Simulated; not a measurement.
# Co2Sc5C8, PBE: a self-consistent calculation at fixed positions

Program: an electronic-structure code (development build), plane waves with its own PAW datasets. The cell is a crystal's, with a point defect. It was generated, and needn't be a real material.

## Input

Lengths are in Å, energies in eV and positions fractional. Keys for the starting density, mixing and convergence are left out.

```yaml
crystal:
  lattice:
    - [5.514577, 0.01541, -0.001516]
    - [2.740624, -5.983952, -0.003816]
    - [1.384202, 0.001124, -5.349057]
  atoms:
    - { symbol: Co, position: [0.278118, 0.9917, 0.740218] }
    - { symbol: Co, position: [0.736598, 0.010927, 0.243759] }
    - { symbol: Sc, position: [0.749752, 0.005479, 0.737541] }
    - { symbol: Sc, position: [0.235059, 0.980706, 0.218652] }
    - { symbol: Sc, position: [0.209255, 0.62665, 0.99913] }
    - { symbol: Sc, position: [0.297378, 0.384498, 0.509927] }
    - { symbol: Sc, position: [0.699773, 0.628184, 0.490657] }
    - { symbol: C, position: [0.51804, 0.750313, 0.906218] }
    - { symbol: C, position: [0.699508, 0.76221, 0.087428] }
    - { symbol: C, position: [0.44624, 0.252336, 0.06418] }
    - { symbol: C, position: [0.278438, 0.258406, 0.909576] }
    - { symbol: C, position: [0.20759, 0.760744, 0.580312] }
    - { symbol: C, position: [0.068171, 0.746746, 0.44892] }
    - { symbol: C, position: [0.79145, 0.252728, 0.437308] }
    - { symbol: C, position: [0.970191, 0.251249, 0.604998] }
kpoints:
  mp_grid: { grid: [4, 3, 4], shift: [0.5, 0.0, 0.5] }
magnetization:
  spin_polarized: false
scf:
  occupations: { method: fermi_dirac }
  lower_state_search: "off"
hamiltonian:
  pseudopotentials: { kind: paw }
  xc: pbe
basis:
  ecutwfc: 420
```

## Result

- Free energy: -22938.8360 eV per cell, -1529.2557 eV per atom (its zero depends on the PAW datasets)
- Energy extrapolated to zero smearing: -22938.6995 eV per cell
- Valence electrons: 121
- k-points at the start of the run: 24
- Spin: not polarised

Electrons near each atom are the smooth valence density's integral over a sphere (radii in Å: Co 1.39, Sc 1.40, C 1.06). The spheres may overlap, only waves up to 11 Å⁻¹ are summed, and the values aren't ionic charges.

| Atom | Electrons |
|---|---|
| Co 1 | 17.41 |
| Co 2 | 16.97 |
| Sc 3 | 10.01 |
| Sc 4 | 10.05 |
| Sc 5 | 9.91 |
| Sc 6 | 9.91 |
| Sc 7 | 9.80 |
| C 8 | 4.01 |
| C 9 | 3.82 |
| C 10 | 4.09 |
| C 11 | 4.12 |
| C 12 | 4.60 |
| C 13 | 4.60 |
| C 14 | 3.93 |
| C 15 | 3.91 |

Long-wave Fourier components of the smooth valence density, as its integral over the cell times exp(-iG·r), in electrons:

| h k l | d, Å | Re | Im |
|---|---|---|---|
| 0 1 0 | 5.992 | 29.9 | 7.66 |
| 0 0 1 | 5.349 | -8.41 | 2.20 |
| 1 0 0 | 4.887 | -6.20 | -9.66 |
| 1 1 0 | 4.866 | -2.72 | 7.18 |
| 1 0 1 | 4.107 | 12.5 | -9.75 |
| 1 1 1 | 4.097 | 15.0 | 3.28 |
| 0 1 1 | 3.992 | 6.86 | 4.70 |
| 0 1 -1 | 3.988 | 5.60 | 4.69 |
| 1 0 -1 | 3.255 | -21.8 | -5.84 |
| 1 1 -1 | 3.248 | -16.6 | 7.28 |
| 1 -1 0 | 3.207 | -0.02 | 4.80 |
| 1 2 0 | 3.190 | 8.58 | -0.95 |
| 0 2 0 | 2.996 | 19.2 | -4.43 |
| 1 -1 1 | 2.952 | 2.23 | 1.62 |

This state isn't known to be the ground state.
